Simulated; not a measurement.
# VH2, PBE with spin-orbit coupling: a self-consistent calculation at fixed positions

Program: an electronic-structure code (development build), plane waves with its own PAW datasets. The cell is strained, with displaced atoms. It was generated, and needn't be a real material.

## Input

Lengths are in Å, energies in eV and positions fractional. Keys for the starting density, mixing and convergence are left out.

```yaml
crystal:
  lattice:
    - [0.04735, 2.174633, 2.080824]
    - [2.236585, 0.010083, 2.118091]
    - [2.243753, 2.219069, 0.002914]
  atoms:
    - { symbol: V, position: [0.964258, 0.981384, 0.034066], spin: 2, spin_axis: [0.79248, 0.05382, 0.60752] }
    - { symbol: H, position: [0.278317, 0.239442, 0.296358] }
    - { symbol: H, position: [0.763178, 0.732158, 0.755486] }
kpoints:
  mp_grid: { grid: [7, 7, 7], shift: [0.5, 0.5, 0.5] }
magnetization:
  noncollinear: true
  spin_orbit: true
scf:
  occupations: { method: fermi_dirac, width: 0.0578 }
hamiltonian:
  pseudopotentials: { kind: paw_fr }
  xc: pbe
basis:
  ecutwfc: 420
```

## Result

- Free energy: -2944.6491 eV per cell, -981.5497 eV per atom (its zero depends on the PAW datasets)
- Energy extrapolated to zero smearing: -2944.6380 eV per cell
- Valence electrons: 15
- k-points at the start of the run: 343
- Spin: spinor wavefunctions, with every site's spin moment under 0.01 μB

Electrons near each atom are the smooth valence density's integral over a sphere (radii in Å: V 1.40, H 0.66). The spheres may overlap, only waves up to 11 Å⁻¹ are summed, and the values aren't ionic charges.

| Atom | Electrons |
|---|---|
| V 1 | 12.42 |
| H 2 | 0.75 |
| H 3 | 0.73 |

Long-wave Fourier components of the smooth valence density, as its integral over the cell times exp(-iG·r), in electrons:

| h k l | d, Å | Re | Im |
|---|---|---|---|
| 1 1 1 | 2.524 | 7.39 | 0.89 |
| 0 0 1 | 2.520 | 6.89 | -1.51 |
| 0 1 0 | 2.511 | 7.11 | 0.83 |
| 1 0 0 | 2.453 | 6.76 | 1.58 |
| 0 1 1 | 2.216 | 5.35 | -0.55 |
| 1 0 1 | 2.191 | 5.37 | 0.37 |
| 1 1 0 | 2.098 | 4.72 | 2.07 |
| 1 1 2 | 1.578 | 4.62 | -0.56 |
| 1 -1 0 | 1.539 | 4.45 | 0.28 |
| 1 2 1 | 1.538 | 4.38 | 0.89 |
| 0 1 -1 | 1.528 | 4.23 | 1.41 |
| 1 0 -1 | 1.509 | 3.99 | 1.62 |
| 2 1 1 | 1.503 | 4.05 | 1.12 |
| 1 2 2 | 1.342 | 2.86 | 0.11 |

This state isn't known to be the ground state.
